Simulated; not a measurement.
# Ti2Mn4O8, a composed functional: a self-consistent calculation at fixed positions

Program: an electronic-structure code (development build), plane waves with its own PAW datasets. The cell matches entry 9005232 of the Crystallography Open Database, at 1.008 times its volume per atom.

## Input

Lengths are in Å, energies in eV and positions fractional. Keys for the starting density, mixing and convergence are left out.

```yaml
crystal:
  lattice:
    - [0.0, 4.35052968, 4.35052968]
    - [4.35052968, 0.0, 4.35052968]
    - [4.35052968, 4.35052968, 0.0]
  atoms:
    - { symbol: Ti, position: [0.125, 0.125, 0.125] }
    - { symbol: Ti, position: [0.875, 0.875, 0.875] }
    - { symbol: Mn, position: [0.5, 0.5, 0.5] }
    - { symbol: Mn, position: [0.0, 0.5, 0.5] }
    - { symbol: Mn, position: [0.5, 0.5, 0.0] }
    - { symbol: Mn, position: [0.5, 0.0, 0.5] }
    - { symbol: O, position: [0.2611, 0.2611, 0.2611] }
    - { symbol: O, position: [0.2833, 0.7389, 0.7389] }
    - { symbol: O, position: [0.2611, 0.2611, 0.7167] }
    - { symbol: O, position: [0.7389, 0.2833, 0.7389] }
    - { symbol: O, position: [0.7167, 0.2611, 0.2611] }
    - { symbol: O, position: [0.7389, 0.7389, 0.7389] }
    - { symbol: O, position: [0.2611, 0.7167, 0.2611] }
    - { symbol: O, position: [0.7389, 0.7389, 0.2833] }
kpoints:
  mp_grid: { grid: [4, 4, 4], shift: [0.0, 0.0, 0.0] }
magnetization:
  spin_polarized: false
scf:
  occupations: { method: fermi_dirac }
  lower_state_search: "off"
hamiltonian:
  pseudopotentials: { kind: paw }
  xc: { exchange: { rpw86: 0.26, b88: 0.74 }, correlation: lyp }
basis:
  ecutwfc: 420
```

## Result

- Free energy: -25231.8085 eV per cell, -1802.2720 eV per atom (its zero depends on the PAW datasets)
- Energy extrapolated to zero smearing: -25231.3973 eV per cell
- Valence electrons: 132
- k-points at the start of the run: 8
- Spin: not polarised

Electrons near each atom are the smooth valence density's integral over a sphere (radii in Å: Ti 1.40, Mn 1.40, O 0.95). The spheres may overlap, only waves up to 11 Å⁻¹ are summed, and the values aren't ionic charges.

| Atom | Electrons |
|---|---|
| Ti 1 | 10.99 |
| Ti 2 | 10.99 |
| Mn 3 | 14.68 |
| Mn 4 | 14.68 |
| Mn 5 | 14.68 |
| Mn 6 | 14.68 |
| O 7 | 5.67 |
| O 8 | 5.67 |
| O 9 | 5.67 |
| O 10 | 5.67 |
| O 11 | 5.67 |
| O 12 | 5.67 |
| O 13 | 5.67 |
| O 14 | 5.67 |

Long-wave Fourier components of the smooth valence density, as its integral over the cell times exp(-iG·r), in electrons:

| h k l | d, Å | Re | Im |
|---|---|---|---|
| 0 0 1 | 5.024 | -16.7 | 0.00 |
| 0 1 0 | 5.024 | -16.7 | 0.00 |
| 1 0 0 | 5.024 | -16.7 | 0.00 |
| 1 1 1 | 5.024 | 16.7 | 0.00 |
| 1 2 1 | 3.076 | -15.3 | 0.00 |
| 2 1 1 | 3.076 | -15.3 | 0.00 |
| 0 1 -1 | 3.076 | 15.3 | 0.00 |
| 1 0 -1 | 3.076 | 15.3 | 0.00 |
| 1 1 2 | 3.076 | -15.3 | 0.00 |
| 1 -1 0 | 3.076 | 15.3 | 0.00 |
| 0 1 2 | 2.623 | -27.1 | 0.00 |
| 0 2 1 | 2.623 | -27.1 | 0.00 |
| 1 0 2 | 2.623 | -27.1 | 0.00 |
| 1 1 -1 | 2.623 | 27.1 | 0.00 |

This state isn't known to be the ground state.
